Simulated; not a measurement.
# Cd2Pt2F12, PBE: a self-consistent calculation at fixed positions

Program: an electronic-structure code (development build), plane waves with its own PAW datasets. The cell is a known structure type with other elements put in, then strained and with its atoms displaced. It was generated, and needn't be a real material.

## Input

Lengths are in Å, energies in eV and positions fractional. Keys for the starting density, mixing and convergence are left out.

```yaml
crystal:
  lattice:
    - [4.979085, -0.004714, 0.060272]
    - [-0.004714, 4.869907, 0.033962]
    - [0.089397, 0.050373, 7.29379]
  atoms:
    - { symbol: Cd, position: [0.028298, 0.971453, 0.506261] }
    - { symbol: Cd, position: [0.991642, 0.004465, 0.003717] }
    - { symbol: Pt, position: [0.485387, 0.520094, 0.730998] }
    - { symbol: Pt, position: [0.51962, 0.509196, 0.238607] }
    - { symbol: F, position: [0.203827, 0.256727, 0.334974] }
    - { symbol: F, position: [0.749128, 0.237508, 0.805516] }
    - { symbol: F, position: [0.810682, 0.715482, 0.333467] }
    - { symbol: F, position: [0.304034, 0.766556, 0.832246] }
    - { symbol: F, position: [0.788728, 0.689137, 0.669222] }
    - { symbol: F, position: [0.290244, 0.834614, 0.166559] }
    - { symbol: F, position: [0.188014, 0.265555, 0.668479] }
    - { symbol: F, position: [0.780403, 0.213472, 0.188228] }
    - { symbol: F, position: [0.332963, 0.686694, 0.484336] }
    - { symbol: F, position: [0.315292, 0.323353, 0.995048] }
    - { symbol: F, position: [0.651587, 0.280967, 0.498248] }
    - { symbol: F, position: [0.698736, 0.638982, 0.996562] }
kpoints:
  mp_grid: { grid: [4, 4, 3], shift: [0.0, 0.0, 0.5] }
magnetization:
  spin_polarized: false
scf:
  occupations: { method: fermi_dirac }
  lower_state_search: "off"
hamiltonian:
  pseudopotentials: { kind: paw }
  xc: pbe
basis:
  ecutwfc: 420
```

## Result

- Free energy: -51237.8492 eV per cell, -3202.3656 eV per atom (its zero depends on the PAW datasets)
- Energy extrapolated to zero smearing: -51237.7550 eV per cell
- Valence electrons: 160
- k-points at the start of the run: 26
- Spin: not polarised

Electrons near each atom are the smooth valence density's integral over a sphere (radii in Å: Cd 1.40, Pt 1.40, F 0.96). The spheres may overlap, only waves up to 11 Å⁻¹ are summed, and the values aren't ionic charges.

| Atom | Electrons |
|---|---|
| Cd 1 | 18.97 |
| Cd 2 | 18.80 |
| Pt 3 | 18.20 |
| Pt 4 | 17.08 |
| F 5 | 6.73 |
| F 6 | 6.73 |
| F 7 | 6.76 |
| F 8 | 6.96 |
| F 9 | 6.88 |
| F 10 | 6.72 |
| F 11 | 6.76 |
| F 12 | 6.77 |
| F 13 | 6.73 |
| F 14 | 6.68 |
| F 15 | 6.68 |
| F 16 | 6.69 |

Long-wave Fourier components of the smooth valence density, as the integral over the cell of the density times exp(-iG·r), in electrons:

| h k l | d, Å | Re | Im |
|---|---|---|---|
| 0 0 1 | 7.292 | -2.58 | -0.01 |
| 1 0 0 | 4.978 | -1.15 | -1.24 |
| 0 1 0 | 4.870 | -4.71 | 2.33 |
| 1 0 1 | 4.159 | -0.44 | 1.69 |
| 0 1 1 | 4.076 | 1.88 | -5.75 |
| 1 0 -1 | 4.065 | -3.96 | 4.10 |
| 0 1 -1 | 4.024 | 3.11 | 1.58 |
| 0 0 2 | 3.646 | 2.73 | -4.80 |
| 1 -1 0 | 3.485 | 53.2 | -3.05 |
| 1 1 0 | 3.477 | 55.1 | -9.84 |
| 1 1 1 | 3.172 | 0.11 | -2.85 |
| 1 -1 1 | 3.153 | -4.33 | 5.07 |
| 1 -1 -1 | 3.135 | 3.22 | 5.59 |
| 1 1 -1 | 3.106 | 3.25 | -3.81 |

This state isn't known to be the ground state.
